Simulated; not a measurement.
# FeNiCu2S4, r2SCAN +U: a self-consistent calculation at fixed positions

Program: an electronic-structure code (development build), plane waves with its own PAW datasets. The cell is a known structure type with other elements put in, at an estimated volume. It was generated, and needn't be a real material.

## Input

Lengths are in Å, energies in eV and positions fractional. Keys for the starting density, mixing and convergence are left out.

```yaml
crystal:
  lattice:
    - [0.0, 5.23920123, 0.0]
    - [5.23920123, 0.0, 0.0]
    - [2.61960012, 2.61960012, -5.14564443]
  atoms:
    - { symbol: Fe, position: [0.0, 0.0, 0.0], spin: 4.0 }
    - { symbol: Ni, position: [0.5, 0.5, 0.0], spin: -2.0 }
    - { symbol: Cu, position: [0.25, 0.75, 0.5], spin: 1.0 }
    - { symbol: Cu, position: [0.75, 0.25, 0.5], spin: -1.0 }
    - { symbol: S, position: [0.377, 0.377, 0.736] }
    - { symbol: S, position: [0.623, 0.113, 0.264] }
    - { symbol: S, position: [0.887, 0.887, 0.736] }
    - { symbol: S, position: [0.113, 0.623, 0.264] }
kpoints:
  mp_grid: { grid: [4, 4, 4], shift: [0.0, 0.0, 0.5] }
magnetization:
  spin_polarized: true
scf:
  occupations: { method: fermi_dirac }
hamiltonian:
  pseudopotentials: { kind: paw }
  xc: r2scan
  hubbard:
    projectors: all-electron-ortho-atomic
    sites:
      - { species: Cu, l: d, u: 4.22, j: 0.75 }
      - { species: Fe, l: d, u: 5.89, j: 0.76 }
      - { species: Ni, l: d, u: 4.49, j: 0.82 }
basis:
  ecutwfc: 500
```

## Result

- Free energy: -27216.0559 eV per cell, -3402.0070 eV per atom (its zero depends on the PAW datasets)
- Energy extrapolated to zero smearing: -27215.9978 eV per cell
- Valence electrons: 96
- k-points at the start of the run: 32 (the crystal's symmetry wasn't imposed)
- Spin: collinear
- Total spin moment of the cell: about 2.2 μB

Electrons near each atom are the smooth valence density's integral over a sphere (radii in Å: Fe 1.40, Ni 1.38, Cu 1.40, S 1.32). The spheres may overlap, only waves up to 11 Å⁻¹ are summed, and the values aren't ionic charges. The spin moments are the program's own, from other spheres that don't overlap.

| Atom | Electrons | Spin moment, μB |
|---|---|---|
| Fe 1 | 15.50 | 3.74 |
| Ni 2 | 17.34 | -1.65 |
| Cu 3 | 19.05 | -0.09 |
| Cu 4 | 19.05 | -0.09 |
| S 5 | 5.59 | -0.01 |
| S 6 | 5.59 | -0.01 |
| S 7 | 5.60 | 0.01 |
| S 8 | 5.59 | -0.01 |

Long-wave Fourier components of the smooth valence density, as its integral over the cell times exp(-iG·r), in electrons:

| h k l | d, Å | Re | Im |
|---|---|---|---|
| 0 0 1 | 5.146 | -6.07 | -0.01 |
| 0 1 0 | 4.669 | -1.82 | -0.02 |
| 1 0 0 | 4.669 | -1.82 | -0.02 |
| 0 1 1 | 4.669 | -1.83 | -0.01 |
| 1 0 1 | 4.669 | -1.83 | -0.01 |
| 1 -1 0 | 3.705 | -4.59 | 0.00 |
| 1 1 1 | 3.705 | -4.61 | 0.04 |
| 1 1 0 | 3.006 | 53.8 | 10.6 |
| 1 -1 1 | 3.006 | 53.8 | 10.5 |
| 1 -1 -1 | 3.006 | 53.8 | -10.5 |
| 1 1 2 | 3.006 | 53.8 | -10.5 |
| 0 1 -1 | 2.870 | -2.47 | -0.04 |
| 1 0 -1 | 2.870 | -2.47 | -0.04 |
| 0 1 2 | 2.870 | -2.50 | 0.00 |

This state isn't known to be the ground state.
